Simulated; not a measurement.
# Ru3LuAs2, r2SCAN: a self-consistent calculation at fixed positions

Program: an electronic-structure code (development build), plane waves with its own PAW datasets. The cell is a known structure type with other elements put in, at an estimated volume. It was generated, and needn't be a real material.

## Input

Lengths are in Å, energies in eV and positions fractional. Keys for the starting density, mixing and convergence are left out.

```yaml
crystal:
  lattice:
    - [3.068856, 5.315412, 0.0]
    - [-3.068856, 5.315412, 0.0]
    - [0.0, 0.0, 3.403445]
  atoms:
    - { symbol: Ru, position: [0.5, 0.5, 0.5] }
    - { symbol: Ru, position: [0.5, 0.0, 0.5] }
    - { symbol: Ru, position: [0.0, 0.5, 0.5] }
    - { symbol: Lu, position: [0.0, 0.0, 0.0] }
    - { symbol: As, position: [0.3333, 0.3334, 0.0] }
    - { symbol: As, position: [0.6666, 0.6667, 0.0] }
kpoints:
  mp_grid: { grid: [4, 4, 5], shift: [0.0, 0.0, 0.5] }
magnetization:
  spin_polarized: false
scf:
  occupations: { method: fermi_dirac }
  lower_state_search: "off"
hamiltonian:
  pseudopotentials: { kind: paw }
  xc: r2scan
basis:
  ecutwfc: 500
```

## Result

- Free energy: -42146.4957 eV per cell, -7024.4160 eV per atom (its zero depends on the PAW datasets)
- Energy extrapolated to zero smearing: -42146.4471 eV per cell
- Valence electrons: 103
- k-points at the start of the run: 21
- Spin: not polarised

Electrons near each atom are the smooth valence density's integral over a sphere (radii in Å: Ru 1.40, Lu 1.40, As 1.40). The spheres may overlap, only waves up to 11 Å⁻¹ are summed, and the values aren't ionic charges.

| Atom | Electrons |
|---|---|
| Ru 1 | 15.25 |
| Ru 2 | 15.25 |
| Ru 3 | 15.25 |
| Lu 4 | 22.58 |
| As 5 | 14.65 |
| As 6 | 14.65 |

Long-wave Fourier components of the smooth valence density, as its integral over the cell times exp(-iG·r), in electrons:

| h k l | d, Å | Re | Im |
|---|---|---|---|
| 0 1 0 | 5.315 | -4.86 | 0.00 |
| 1 0 0 | 5.315 | -4.86 | 0.00 |
| 1 1 0 | 5.315 | -4.85 | 0.00 |
| 0 0 1 | 3.403 | 7.53 | 0.00 |
| 1 -1 0 | 3.069 | 27.6 | 0.01 |
| 1 2 0 | 3.069 | 27.6 | -0.01 |
| 2 1 0 | 3.069 | 27.6 | 0.01 |
| 0 1 1 | 2.866 | 16.1 | 0.00 |
| 0 1 -1 | 2.866 | 16.1 | 0.00 |
| 1 0 1 | 2.866 | 16.1 | 0.00 |
| 1 0 -1 | 2.866 | 16.1 | 0.00 |
| 1 1 1 | 2.866 | 16.1 | 0.00 |
| 1 1 -1 | 2.866 | 16.1 | 0.00 |
| 0 2 0 | 2.658 | 32.3 | 0.01 |

This state isn't known to be the ground state.
